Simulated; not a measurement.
# Y2Ge2K2S8, r2SCAN: a self-consistent calculation at fixed positions

Program: an electronic-structure code (development build), plane waves with its own PAW datasets. The cell is a slab in vacuum. It was generated, and needn't be a real material.

## Input

Lengths are in Å, energies in eV and positions fractional. Keys for the starting density, mixing and convergence are left out.

```yaml
crystal:
  lattice:
    - [8.410571, 0.0, 0.0]
    - [-0.075821, -6.501301, 0.0]
    - [0.0, 0.0, 21.8639607]
  atoms:
    - { symbol: "Y", position: [0.464571, 0.478616, 0.46264601] }
    - { symbol: "Y", position: [0.238192, 0.968126, 0.60758321] }
    - { symbol: Ge, position: [0.463256, 0.505189, 0.61123238] }
    - { symbol: Ge, position: [0.243619, 0.010796, 0.45828928] }
    - { symbol: K, position: [0.965812, 0.492592, 0.4710247] }
    - { symbol: K, position: [0.735145, 0.991686, 0.60007546] }
    - { symbol: S, position: [0.672518, 0.517415, 0.55569988] }
    - { symbol: S, position: [0.028161, 0.00948, 0.51286413] }
    - { symbol: S, position: [0.68155, 0.752751, 0.40495882] }
    - { symbol: S, position: [0.257916, 0.247781, 0.38876762] }
    - { symbol: S, position: [0.676008, 0.239131, 0.39121507] }
    - { symbol: S, position: [0.26483, 0.744248, 0.40413922] }
    - { symbol: S, position: [0.259265, 0.568906, 0.54990936] }
    - { symbol: S, position: [0.437035, 0.083825, 0.51745761] }
kpoints:
  mp_grid: { grid: [2, 3, 1], shift: [0.5, 0.0, 0.0] }
magnetization:
  spin_polarized: false
scf:
  occupations: { method: fermi_dirac }
  lower_state_search: "off"
hamiltonian:
  pseudopotentials: { kind: paw }
  xc: r2scan
efield:
  axis: 3
  dipole_correction: true
  amplitude: -0.113
basis:
  ecutwfc: 500
```

## Result

- Free energy: -26664.7861 eV per cell, -1904.6276 eV per atom (its zero depends on the PAW datasets)
- Energy extrapolated to zero smearing: -26664.6191 eV per cell
- Valence electrons: 116
- k-points at the start of the run: 3
- Spin: not polarised

Electrons near each atom are the smooth valence density's integral over a sphere (radii in Å: Y 1.40, Ge 1.40, K 1.40, S 1.32). The spheres may overlap, only waves up to 11 Å⁻¹ are summed, and the values aren't ionic charges.

| Atom | Electrons |
|---|---|
| Y 1 | 8.85 |
| Y 2 | 8.71 |
| Ge 3 | 13.10 |
| Ge 4 | 13.76 |
| K 5 | 7.83 |
| K 6 | 7.81 |
| S 7 | 5.45 |
| S 8 | 5.40 |
| S 9 | 4.93 |
| S 10 | 5.29 |
| S 11 | 4.90 |
| S 12 | 5.38 |
| S 13 | 5.45 |
| S 14 | 5.51 |

Long-wave Fourier components of the smooth valence density, as the integral over the cell of the density times exp(-iG·r), in electrons:

| h k l | d, Å | Re | Im |
|---|---|---|---|
| 0 0 1 | 21.864 | -101 | 3.70 |
| 0 0 2 | 10.932 | 62.1 | -4.19 |
| 1 0 0 | 8.410 | -22.1 | -22.7 |
| 1 0 1 | 7.849 | 16.6 | 14.8 |
| 1 0 -1 | 7.849 | 18.0 | 26.1 |
| 0 0 3 | 7.288 | -18.5 | 0.26 |
| 1 0 2 | 6.666 | -2.97 | -6.42 |
| 1 0 -2 | 6.666 | -8.19 | -23.3 |
| 0 1 0 | 6.501 | -0.50 | 0.08 |
| 0 1 1 | 6.232 | -3.01 | -1.01 |
| 0 1 -1 | 6.232 | 3.74 | 1.00 |
| 0 1 2 | 5.588 | 4.81 | 1.24 |
| 0 1 -2 | 5.588 | -4.80 | -2.00 |
| 1 0 3 | 5.508 | -12.9 | 1.48 |

This state isn't known to be the ground state.
